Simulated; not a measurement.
# AgNMn3, HSE06: a self-consistent calculation at fixed positions

Program: an electronic-structure code (development build), plane waves with its own PAW datasets. The cell is strained, with displaced atoms. It was generated, and needn't be a real material.

## Input

Lengths are in Å, energies in eV and positions fractional. Keys for the starting density, mixing and convergence are left out.

```yaml
crystal:
  lattice:
    - [3.968163, -0.006449, 0.008672]
    - [-0.006449, 3.947981, -0.003579]
    - [0.008672, -0.003579, 3.967618]
  atoms:
    - { symbol: Ag, position: [0.928905, 0.004287, 0.019352] }
    - { symbol: "N", position: [0.537242, 0.530879, 0.501566] }
    - { symbol: Mn, position: [0.96015, 0.486415, 0.492438] }
    - { symbol: Mn, position: [0.444561, 0.989278, 0.525426] }
    - { symbol: Mn, position: [0.519309, 0.517428, 0.967612] }
kpoints:
  mp_grid: { grid: [3, 3, 3], shift: [0, 0, 0] }
magnetization:
  spin_polarized: false
scf:
  occupations: { method: fermi_dirac }
hamiltonian:
  pseudopotentials: { kind: paw }
  xc: hse06
basis:
  ecutwfc: 420
```

## Result

The hybrid ran on the mesh above. Its free energy and density were then corrected to a 5×5×5 mesh, by adding the change that a PBE run showed between the two meshes.

- Free energy: -19663.6799 eV per cell, -3932.7360 eV per atom (its zero depends on the PAW datasets)
- Valence electrons: 69
- k-points at the start of the run: 14
- Spin: not polarised

Electrons near each atom are the smooth valence density's integral over a sphere (radii in Å: Ag 1.40, N 1.02, Mn 1.40). The spheres may overlap, only waves up to 11 Å⁻¹ are summed, and the values aren't ionic charges.

| Atom | Electrons |
|---|---|
| Ag 1 | 18.32 |
| N 2 | 5.26 |
| Mn 3 | 15.19 |
| Mn 4 | 14.84 |
| Mn 5 | 14.96 |

Long-wave Fourier components of the smooth valence density, as its integral over the cell times exp(-iG·r), in electrons:

| h k l | d, Å | Re | Im |
|---|---|---|---|
| 1 0 0 | 3.968 | -1.90 | 7.70 |
| 0 0 1 | 3.968 | -1.16 | 2.03 |
| 0 1 0 | 3.948 | -0.83 | 1.46 |
| 1 0 1 | 2.812 | 4.76 | 1.12 |
| 1 -1 0 | 2.803 | 4.34 | 0.82 |
| 0 1 -1 | 2.801 | 5.78 | 1.77 |
| 1 0 -1 | 2.800 | 2.66 | 11.8 |
| 0 1 1 | 2.796 | 4.93 | -1.17 |
| 1 1 0 | 2.794 | 4.97 | -6.07 |
| 1 -1 1 | 2.294 | 31.7 | 7.99 |
| 1 1 1 | 2.287 | 31.6 | 9.11 |
| 1 -1 -1 | 2.285 | 29.9 | 8.36 |
| 1 1 -1 | 2.283 | 28.9 | 9.56 |
| 2 0 0 | 1.984 | 26.3 | 12.1 |

This state isn't known to be the ground state.
